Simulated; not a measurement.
# Ti2Hf, r2SCAN: a self-consistent calculation at fixed positions

Program: an electronic-structure code (development build), plane waves with its own PAW datasets. The cell is a known structure type with other elements put in, at an estimated volume. It was generated, and needn't be a real material.

## Input

Lengths are in Å, energies in eV and positions fractional. Keys for the starting density, mixing and convergence are left out.

```yaml
crystal:
  lattice:
    - [0.0, 2.80229, 0.0]
    - [2.80229, 0.0, 0.0]
    - [1.401145, 1.401145, -6.56313]
  atoms:
    - { symbol: Ti, position: [0.324, 0.324, 0.352] }
    - { symbol: Ti, position: [0.676, 0.676, 0.648] }
    - { symbol: Hf, position: [0.0, 0.0, 0.0] }
kpoints:
  mp_grid: { grid: [7, 7, 3], shift: [0.5, 0.5, 0.5] }
magnetization:
  spin_polarized: false
scf:
  occupations: { method: fermi_dirac, width: 0.0167 }
  lower_state_search: "off"
hamiltonian:
  pseudopotentials: { kind: paw }
  xc: r2scan
basis:
  ecutwfc: 500
```

## Result

- Free energy: -20741.2085 eV per cell, -6913.7362 eV per atom (its zero depends on the PAW datasets)
- Energy extrapolated to zero smearing: -20741.2061 eV per cell
- Valence electrons: 50
- k-points at the start of the run: 44
- Spin: not polarised

Electrons near each atom are the smooth valence density's integral over a sphere (radii in Å: Ti 1.40, Hf 1.40). The spheres may overlap, only waves up to 11 Å⁻¹ are summed, and the values aren't ionic charges.

| Atom | Electrons |
|---|---|
| Ti 1 | 11.08 |
| Ti 2 | 11.08 |
| Hf 3 | 24.30 |

Long-wave Fourier components of the smooth valence density, as its integral over the cell times exp(-iG·r), in electrons:

| h k l | d, Å | Re | Im |
|---|---|---|---|
| 0 0 1 | 6.563 | 10.9 | 0.00 |
| 0 0 2 | 3.282 | 14.0 | 0.00 |
| 0 1 0 | 2.740 | 10.3 | 0.00 |
| 0 1 1 | 2.740 | 10.3 | 0.00 |
| 1 0 0 | 2.740 | 10.3 | 0.00 |
| 1 0 1 | 2.740 | 10.3 | 0.00 |
| 0 1 2 | 2.360 | 25.8 | 0.00 |
| 0 1 -1 | 2.360 | 25.8 | 0.00 |
| 1 0 2 | 2.360 | 25.8 | 0.00 |
| 1 0 -1 | 2.360 | 25.8 | 0.00 |
| 0 0 3 | 2.188 | 23.4 | 0.00 |
| 1 1 1 | 1.982 | 21.5 | 0.00 |
| 1 -1 0 | 1.982 | 21.5 | 0.00 |
| 0 1 3 | 1.916 | 4.95 | 0.00 |

This state isn't known to be the ground state.
